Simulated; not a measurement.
# Hg2Cl8PtRb2, r2SCAN: a self-consistent calculation at fixed positions

Program: an electronic-structure code (development build), plane waves with its own PAW datasets. The cell is a known structure type with other elements put in, then strained and with its atoms displaced. It was generated, and needn't be a real material.

## Input

Lengths are in Å, energies in eV and positions fractional. Keys for the starting density, mixing and convergence are left out.

```yaml
crystal:
  lattice:
    - [5.714501, 3.406145, 0.018829]
    - [5.736098, -3.442404, 0.016826]
    - [3.328939, -0.013347, -9.332165]
  atoms:
    - { symbol: Hg, position: [0.158522, 0.147267, 0.599946] }
    - { symbol: Hg, position: [0.877786, 0.889452, 0.380222] }
    - { symbol: Cl, position: [0.860664, 0.961873, 0.674677] }
    - { symbol: Cl, position: [0.02335, 0.130109, 0.299353] }
    - { symbol: Cl, position: [0.912337, 0.38666, 0.860726] }
    - { symbol: Cl, position: [0.682507, 0.094676, 0.157307] }
    - { symbol: Cl, position: [0.025913, 0.625816, 0.111055] }
    - { symbol: Cl, position: [0.350395, 0.922859, 0.835809] }
    - { symbol: Pt, position: [0.977102, 0.959116, 0.019797] }
    - { symbol: Rb, position: [0.327018, 0.370648, 0.862337] }
    - { symbol: Rb, position: [0.587549, 0.649263, 0.180738] }
    - { symbol: Cl, position: [0.360296, 0.342499, 0.495692] }
    - { symbol: Cl, position: [0.648288, 0.626487, 0.482232] }
kpoints:
  mp_grid: { grid: [3, 3, 2], shift: [0.0, 0.0, 0.0] }
magnetization:
  spin_polarized: false
scf:
  occupations: { method: methfessel_paxton, width: 0.0161 }
  lower_state_search: "off"
hamiltonian:
  pseudopotentials: { kind: paw }
  xc: r2scan
basis:
  ecutwfc: 500
```

## Result

- Free energy: -55427.5103 eV per cell, -4263.6546 eV per atom (its zero depends on the PAW datasets)
- Energy extrapolated to zero smearing: -55427.5103 eV per cell
- Valence electrons: 132
- k-points at the start of the run: 10
- Spin: not polarised

Electrons near each atom are the smooth valence density's integral over a sphere (radii in Å: Hg 1.40, Cl 1.28, Pt 1.40, Rb 1.40). The spheres may overlap, only waves up to 11 Å⁻¹ are summed, and the values aren't ionic charges.

| Atom | Electrons |
|---|---|
| Hg 1 | 18.58 |
| Hg 2 | 18.67 |
| Cl 3 | 6.13 |
| Cl 4 | 6.42 |
| Cl 5 | 6.21 |
| Cl 6 | 6.68 |
| Cl 7 | 6.58 |
| Cl 8 | 6.22 |
| Pt 9 | 17.48 |
| Rb 10 | 7.51 |
| Rb 11 | 7.50 |
| Cl 12 | 6.35 |
| Cl 13 | 6.14 |

Long-wave Fourier components of the smooth valence density, as its integral over the cell times exp(-iG·r), in electrons:

| h k l | d, Å | Re | Im |
|---|---|---|---|
| 0 0 1 | 9.342 | -5.43 | -5.24 |
| 0 1 0 | 5.798 | 33.5 | -2.01 |
| 1 0 0 | 5.768 | 35.1 | 3.90 |
| 1 1 1 | 5.542 | 30.8 | -2.77 |
| 1 1 0 | 5.398 | 6.62 | 5.77 |
| 0 1 1 | 5.378 | 15.0 | 4.36 |
| 1 0 1 | 5.351 | 27.4 | -1.94 |
| 0 0 2 | 4.671 | 13.3 | -1.20 |
| 0 1 -1 | 4.573 | -23.7 | 10.3 |
| 1 0 -1 | 4.560 | -21.7 | 6.52 |
| 1 1 2 | 4.314 | -8.60 | 8.03 |
| 1 1 -1 | 4.118 | -4.54 | 15.3 |
| 0 1 2 | 4.005 | -4.27 | -3.94 |
| 1 0 2 | 3.993 | 2.30 | -5.47 |

This state isn't known to be the ground state.
